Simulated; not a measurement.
# P6Zn6Sc2, a composed functional: a self-consistent calculation at fixed positions

Program: an electronic-structure code (development build), plane waves with its own PAW datasets. The cell is a known structure type with other elements put in, at an estimated volume, with no exact symmetry. It was generated, and needn't be a real material.

## Input

Lengths are in Å, energies in eV and positions fractional. Keys for the starting density, mixing and convergence are left out.

```yaml
crystal:
  lattice:
    - [1.97779595, 3.42470675, 0.00730432]
    - [-1.97472658, 3.42293446, 0.00251248]
    - [0.02366333, 0.02798993, 19.53768009]
  atoms:
    - { symbol: P, position: [0.33863, 0.337853, 0.584126] }
    - { symbol: P, position: [0.639721, 0.623437, 0.087222] }
    - { symbol: P, position: [0.349298, 0.29369, 0.914659] }
    - { symbol: P, position: [0.660276, 0.668949, 0.417761] }
    - { symbol: Zn, position: [0.327678, 0.352313, 0.13602] }
    - { symbol: Zn, position: [0.626084, 0.688615, 0.625204] }
    - { symbol: Zn, position: [0.316796, 0.340584, 0.359322] }
    - { symbol: Zn, position: [0.720583, 0.594661, 0.868381] }
    - { symbol: Zn, position: [0.346743, 0.336345, 0.749779] }
    - { symbol: Zn, position: [0.659205, 0.663306, 0.255347] }
    - { symbol: P, position: [0.359081, 0.294491, 0.250035] }
    - { symbol: P, position: [0.638606, 0.695898, 0.750269] }
    - { symbol: Sc, position: [0.909176, 0.00625, 0.988525] }
    - { symbol: Sc, position: [0.00578, 0.964202, 0.499137] }
kpoints:
  mp_grid: { grid: [5, 5, 1], shift: [0.0, 0.5, 0.5] }
magnetization:
  spin_polarized: false
scf:
  occupations: { method: fermi_dirac, width: 0.1356 }
  lower_state_search: "off"
hamiltonian:
  pseudopotentials: { kind: paw }
  xc: { exchange: { pbe: 0.43, slater: 0.57 }, correlation: pbe }
basis:
  ecutwfc: 420
```

## Result

- Free energy: -28130.4950 eV per cell, -2009.3211 eV per atom (its zero depends on the PAW datasets)
- Energy extrapolated to zero smearing: -28130.4578 eV per cell
- Valence electrons: 124
- k-points at the start of the run: 13
- Spin: not polarised

Electrons near each atom are the smooth valence density's integral over a sphere (radii in Å: P 1.39, Zn 1.40, Sc 1.40). The spheres may overlap, only waves up to 11 Å⁻¹ are summed, and the values aren't ionic charges.

| Atom | Electrons |
|---|---|
| P 1 | 4.57 |
| P 2 | 4.48 |
| P 3 | 4.65 |
| P 4 | 4.48 |
| Zn 5 | 11.46 |
| Zn 6 | 11.37 |
| Zn 7 | 11.39 |
| Zn 8 | 11.41 |
| Zn 9 | 11.53 |
| Zn 10 | 11.54 |
| P 11 | 5.05 |
| P 12 | 4.82 |
| Sc 13 | 9.46 |
| Sc 14 | 9.40 |

Long-wave Fourier components of the smooth valence density, as its integral over the cell times exp(-iG·r), in electrons:

| h k l | d, Å | Re | Im |
|---|---|---|---|
| 0 0 1 | 19.538 | -0.61 | -0.27 |
| 0 0 2 | 9.769 | -7.68 | 2.05 |
| 0 0 3 | 6.513 | 0.05 | 5.01 |
| 0 0 4 | 4.884 | -2.86 | -1.36 |
| 0 0 5 | 3.908 | -2.19 | 5.60 |
| 1 0 0 | 3.425 | -21.3 | 2.66 |
| 1 1 0 | 3.424 | -16.9 | 3.60 |
| 0 1 0 | 3.422 | -22.6 | -0.80 |
| 1 0 1 | 3.375 | -6.74 | 5.55 |
| 1 1 1 | 3.374 | 7.45 | 4.58 |
| 1 0 -1 | 3.371 | 9.99 | 4.61 |
| 0 1 -1 | 3.371 | 3.18 | -5.80 |
| 1 1 -1 | 3.371 | -6.54 | 1.06 |
| 0 1 1 | 3.370 | -8.56 | -4.28 |

This state isn't known to be the ground state.
